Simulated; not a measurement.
# FeSnAgS4, r2SCAN: a self-consistent calculation at fixed positions

Program: an electronic-structure code (development build), plane waves with its own PAW datasets. The cell is a crystal's, with a point defect. It was generated, and needn't be a real material.

## Input

Lengths are in Å, energies in eV and positions fractional. Keys for the starting density, mixing and convergence are left out.

```yaml
crystal:
  lattice:
    - [0.005884, 5.77611, 0.003953]
    - [5.77859, 0.005884, 0.001396]
    - [2.890905, 2.887223, -5.500831]
  atoms:
    - { symbol: Fe, position: [0.976706, 0.992555, 0.002976] }
    - { symbol: Sn, position: [0.487763, 0.485736, 0.996485] }
    - { symbol: Ag, position: [0.259557, 0.764216, 0.504259] }
    - { symbol: S, position: [0.373553, 0.378476, 0.74384] }
    - { symbol: S, position: [0.642838, 0.124907, 0.250458] }
    - { symbol: S, position: [0.855838, 0.872219, 0.752977] }
    - { symbol: S, position: [0.102736, 0.625942, 0.273362] }
kpoints:
  mp_grid: { grid: [4, 4, 3], shift: [0.5, 0.5, 0.5] }
magnetization:
  spin_polarized: false
scf:
  occupations: { method: fermi_dirac }
  lower_state_search: "off"
hamiltonian:
  pseudopotentials: { kind: paw }
  xc: r2scan
basis:
  ecutwfc: 500
```

## Result

- Free energy: -21750.9055 eV per cell, -3107.2722 eV per atom (its zero depends on the PAW datasets)
- Energy extrapolated to zero smearing: -21750.8017 eV per cell
- Valence electrons: 73
- k-points at the start of the run: 24
- Spin: not polarised

Electrons near each atom are the smooth valence density's integral over a sphere (radii in Å: Fe 1.40, Sn 1.40, Ag 1.40, S 1.32). The spheres may overlap, only waves up to 11 Å⁻¹ are summed, and the values aren't ionic charges.

| Atom | Electrons |
|---|---|
| Fe 1 | 15.17 |
| Sn 2 | 12.18 |
| Ag 3 | 18.14 |
| S 4 | 5.30 |
| S 5 | 5.27 |
| S 6 | 5.26 |
| S 7 | 5.17 |

Long-wave Fourier components of the smooth valence density, as its integral over the cell times exp(-iG·r), in electrons:

| h k l | d, Å | Re | Im |
|---|---|---|---|
| 0 0 1 | 5.503 | 8.19 | 0.46 |
| 1 0 0 | 5.117 | 2.18 | -13.8 |
| 0 1 0 | 5.117 | 4.20 | 16.0 |
| 0 1 1 | 5.115 | 1.56 | -17.4 |
| 1 0 1 | 5.112 | 4.36 | 16.2 |
| 1 1 1 | 4.089 | 7.55 | 5.72 |
| 1 -1 0 | 4.081 | 7.73 | 1.12 |
| 1 1 0 | 3.284 | 33.0 | 13.7 |
| 1 1 2 | 3.280 | 33.0 | -11.1 |
| 1 -1 -1 | 3.279 | 34.7 | -9.97 |
| 1 -1 1 | 3.277 | 33.8 | 13.0 |
| 1 0 -1 | 3.099 | 3.03 | 15.4 |
| 0 1 -1 | 3.098 | 2.91 | -12.6 |
| 0 1 2 | 3.097 | 4.40 | 11.3 |

This state isn't known to be the ground state.
